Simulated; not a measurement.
# Pt6V2, a composed functional +U: a self-consistent calculation at fixed positions

Program: an electronic-structure code (development build), plane waves with its own PAW datasets. The cell is strained, with displaced atoms. It was generated, and needn't be a real material.

## Input

Lengths are in Å, energies in eV and positions fractional. Keys for the starting density, mixing and convergence are left out.

```yaml
crystal:
  lattice:
    - [-1.942609, 1.942753, 3.944156]
    - [3.885094, -0.000141, 9.0e-06]
    - [1.942327, 5.828607, -3.944466]
  atoms:
    - { symbol: Pt, position: [0.128478, 0.235037, 0.615448] }
    - { symbol: Pt, position: [0.623686, 0.23689, 0.125652] }
    - { symbol: Pt, position: [0.37768, 0.744132, 0.874381] }
    - { symbol: Pt, position: [0.871742, 0.758489, 0.374312] }
    - { symbol: Pt, position: [0.24977, 0.519187, 0.23826] }
    - { symbol: Pt, position: [0.753133, 0.494095, 0.757037] }
    - { symbol: V, position: [0.993492, 0.009636, 0.992101] }
    - { symbol: V, position: [0.495888, 0.99293, 0.498368] }
kpoints:
  mp_grid: { grid: [4, 5, 3], shift: [0.5, 0.5, 0.5] }
magnetization:
  spin_polarized: false
scf:
  occupations: { method: gaussian, width: 0.0599 }
  lower_state_search: "off"
hamiltonian:
  pseudopotentials: { kind: paw }
  xc:
    exchange: { pbe: { weight: 1.0, kappa: 1.016, mu: 0.1994 } }
    correlation: lyp
  hubbard:
    projectors: all-electron-ortho-atomic
    sites: [{ species: V, l: d, u_eff: 6.43 }]
basis:
  ecutwfc: 420
```

## Result

- Free energy: -80698.0531 eV per cell, -10087.2566 eV per atom (its zero depends on the PAW datasets)
- Energy extrapolated to zero smearing: -80698.0462 eV per cell
- Valence electrons: 134
- k-points at the start of the run: 30
- Spin: not polarised

Electrons near each atom are the smooth valence density's integral over a sphere (radii in Å: Pt 1.40, V 1.40). The spheres may overlap, only waves up to 11 Å⁻¹ are summed, and the values aren't ionic charges.

| Atom | Electrons |
|---|---|
| Pt 1 | 17.19 |
| Pt 2 | 17.20 |
| Pt 3 | 17.20 |
| Pt 4 | 17.19 |
| Pt 5 | 17.21 |
| Pt 6 | 17.21 |
| V 7 | 12.19 |
| V 8 | 12.15 |

Eigenvalues of the Hubbard occupation matrices (for one spin):

- V 7 3d: 0.10 0.11 0.16 0.61 0.87
- V 8 3d: 0.09 0.09 0.14 0.64 0.87

Long-wave Fourier components of the smooth valence density, as its integral over the cell times exp(-iG·r), in electrons:

| h k l | d, Å | Re | Im |
|---|---|---|---|
| 0 0 1 | 6.972 | 1.19 | -0.27 |
| 1 0 0 | 4.355 | -0.37 | 0.22 |
| 1 0 -1 | 3.944 | -7.01 | 0.42 |
| 0 0 2 | 3.486 | -4.96 | 0.47 |
| 1 0 1 | 3.486 | -6.62 | 1.02 |
| 0 1 0 | 3.485 | -3.84 | 0.94 |
| 1 -1 -1 | 3.485 | -9.43 | -0.06 |
| 1 -1 0 | 3.394 | -0.82 | 1.72 |
| 0 1 1 | 3.394 | -0.98 | -0.81 |
| 1 0 -2 | 2.924 | 3.70 | -1.59 |
| 0 1 -1 | 2.899 | -3.17 | 0.09 |
| 1 -1 -2 | 2.899 | 1.75 | 0.46 |
| 1 -1 1 | 2.748 | -4.53 | 3.11 |
| 0 1 2 | 2.747 | -4.15 | -2.30 |

A later search on this cell and these settings reached a state 2.2 meV per atom lower, so the state above isn't the ground state.
